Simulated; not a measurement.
# F6In, PBE: a self-consistent calculation at fixed positions

Program: an electronic-structure code (development build), plane waves with its own PAW datasets. The cell is a crystal's, with a point defect. It was generated, and needn't be a real material.

## Input

Lengths are in Å, energies in eV and positions fractional. Keys for the starting density, mixing and convergence are left out.

```yaml
crystal:
  lattice:
    - [1.428374, -4.582735, 0.001734]
    - [0.022773, 2.534275, -4.010444]
    - [6.217766, 4.563861, -0.057315]
  atoms:
    - { symbol: F, position: [0.854274, 0.74971, 0.746525] }
    - { symbol: F, position: [0.204299, 0.28305, 0.771228] }
    - { symbol: F, position: [0.674443, 0.151921, 0.757741] }
    - { symbol: F, position: [0.164783, 0.248982, 0.273497] }
    - { symbol: F, position: [0.725981, 0.635222, 0.240851] }
    - { symbol: F, position: [0.312623, 0.830419, 0.242136] }
    - { symbol: In, position: [0.018018, 0.013152, 0.995304] }
kpoints:
  mp_grid: { grid: [5, 5, 3], shift: [0.0, 0.0, 0.0] }
magnetization:
  spin_polarized: false
scf:
  occupations: { method: fermi_dirac, width: 0.0157 }
  lower_state_search: "off"
hamiltonian:
  pseudopotentials: { kind: paw }
  xc: pbe
basis:
  ecutwfc: 420
```

## Result

- Free energy: -10436.0540 eV per cell, -1490.8649 eV per atom (its zero depends on the PAW datasets)
- Energy extrapolated to zero smearing: -10436.0440 eV per cell
- Valence electrons: 55
- k-points at the start of the run: 38
- Spin: not polarised

Electrons near each atom are the smooth valence density's integral over a sphere (radii in Å: F 0.96, In 1.40). The spheres may overlap, only waves up to 11 Å⁻¹ are summed, and the values aren't ionic charges.

| Atom | Electrons |
|---|---|
| F 1 | 6.41 |
| F 2 | 6.55 |
| F 3 | 6.45 |
| F 4 | 6.38 |
| F 5 | 6.41 |
| F 6 | 6.45 |
| In 7 | 11.29 |

Long-wave Fourier components of the smooth valence density, as its integral over the cell times exp(-iG·r), in electrons:

| h k l | d, Å | Re | Im |
|---|---|---|---|
| 0 0 1 | 7.151 | 11.8 | 0.37 |
| 1 -1 -1 | 4.082 | 9.61 | -0.59 |
| 1 0 0 | 4.053 | 11.5 | -1.45 |
| 0 1 0 | 4.003 | 10.2 | -1.74 |
| 1 0 -1 | 3.865 | 17.2 | -3.81 |
| 1 -1 0 | 3.842 | 17.1 | -1.13 |
| 0 1 1 | 3.831 | 17.2 | 2.99 |
| 0 0 2 | 3.575 | -26.0 | 2.80 |
| 1 -1 -2 | 3.308 | 2.73 | -1.73 |
| 1 0 1 | 3.263 | -1.05 | 2.10 |
| 0 1 -1 | 3.232 | -0.16 | -3.65 |
| 1 0 -2 | 2.986 | 2.79 | -2.34 |
| 0 1 2 | 2.975 | 10.9 | 0.55 |
| 1 -1 1 | 2.954 | 6.17 | -0.24 |

This state isn't known to be the ground state.
